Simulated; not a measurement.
# InPd3, r2SCAN: a self-consistent calculation at fixed positions

Program: an electronic-structure code (development build), plane waves with its own PAW datasets. The cell is a known structure type with other elements put in, then strained and with its atoms displaced. It was generated, and needn't be a real material.

## Input

Lengths are in Å, energies in eV and positions fractional. Keys for the starting density, mixing and convergence are left out.

```yaml
crystal:
  lattice:
    - [0.004563, 4.093488, -0.000515]
    - [4.118972, 0.004563, -0.007551]
    - [2.069438, 2.049548, -4.177324]
  atoms:
    - { symbol: In, position: [0.992008, 0.994579, 0.994689] }
    - { symbol: Pd, position: [0.736229, 0.256576, 0.503431] }
    - { symbol: Pd, position: [0.217268, 0.742779, 0.503962] }
    - { symbol: Pd, position: [0.483429, 0.480854, 0.990873] }
kpoints:
  mp_grid: { grid: [5, 5, 4], shift: [0.5, 0.5, 0.0] }
magnetization:
  spin_polarized: false
scf:
  occupations: { method: fermi_dirac, width: 0.0477 }
  lower_state_search: "off"
hamiltonian:
  pseudopotentials: { kind: paw }
  xc: r2scan
basis:
  ecutwfc: 500
```

## Result

- Free energy: -26570.7043 eV per cell, -6642.6761 eV per atom (its zero depends on the PAW datasets)
- Energy extrapolated to zero smearing: -26570.6967 eV per cell
- Valence electrons: 67
- k-points at the start of the run: 51
- Spin: not polarised

Electrons near each atom are the smooth valence density's integral over a sphere (radii in Å: In 1.40, Pd 1.40). The spheres may overlap, only waves up to 11 Å⁻¹ are summed, and the values aren't ionic charges.

| Atom | Electrons |
|---|---|
| In 1 | 11.44 |
| Pd 2 | 17.23 |
| Pd 3 | 17.22 |
| Pd 4 | 17.23 |

Long-wave Fourier components of the smooth valence density, as the integral over the cell of the density times exp(-iG·r), in electrons:

| h k l | d, Å | Re | Im |
|---|---|---|---|
| 0 0 1 | 4.173 | -4.80 | 1.80 |
| 0 1 1 | 3.699 | -3.29 | -1.81 |
| 0 1 0 | 3.688 | -5.67 | -1.32 |
| 1 0 1 | 3.676 | -5.99 | -1.61 |
| 1 0 0 | 3.675 | -2.95 | -0.72 |
| 1 1 1 | 2.907 | -4.26 | 1.21 |
| 1 -1 0 | 2.900 | -3.81 | -3.34 |
| 1 1 2 | 2.388 | 33.3 | 5.91 |
| 1 -1 -1 | 2.384 | 33.8 | 2.33 |
| 1 1 0 | 2.382 | 33.4 | 5.33 |
| 1 -1 1 | 2.379 | 33.8 | 2.92 |
| 0 1 2 | 2.309 | -3.79 | -1.51 |
| 0 1 -1 | 2.302 | -2.45 | -0.55 |
| 1 0 2 | 2.301 | -2.09 | -1.19 |

This state isn't known to be the ground state.
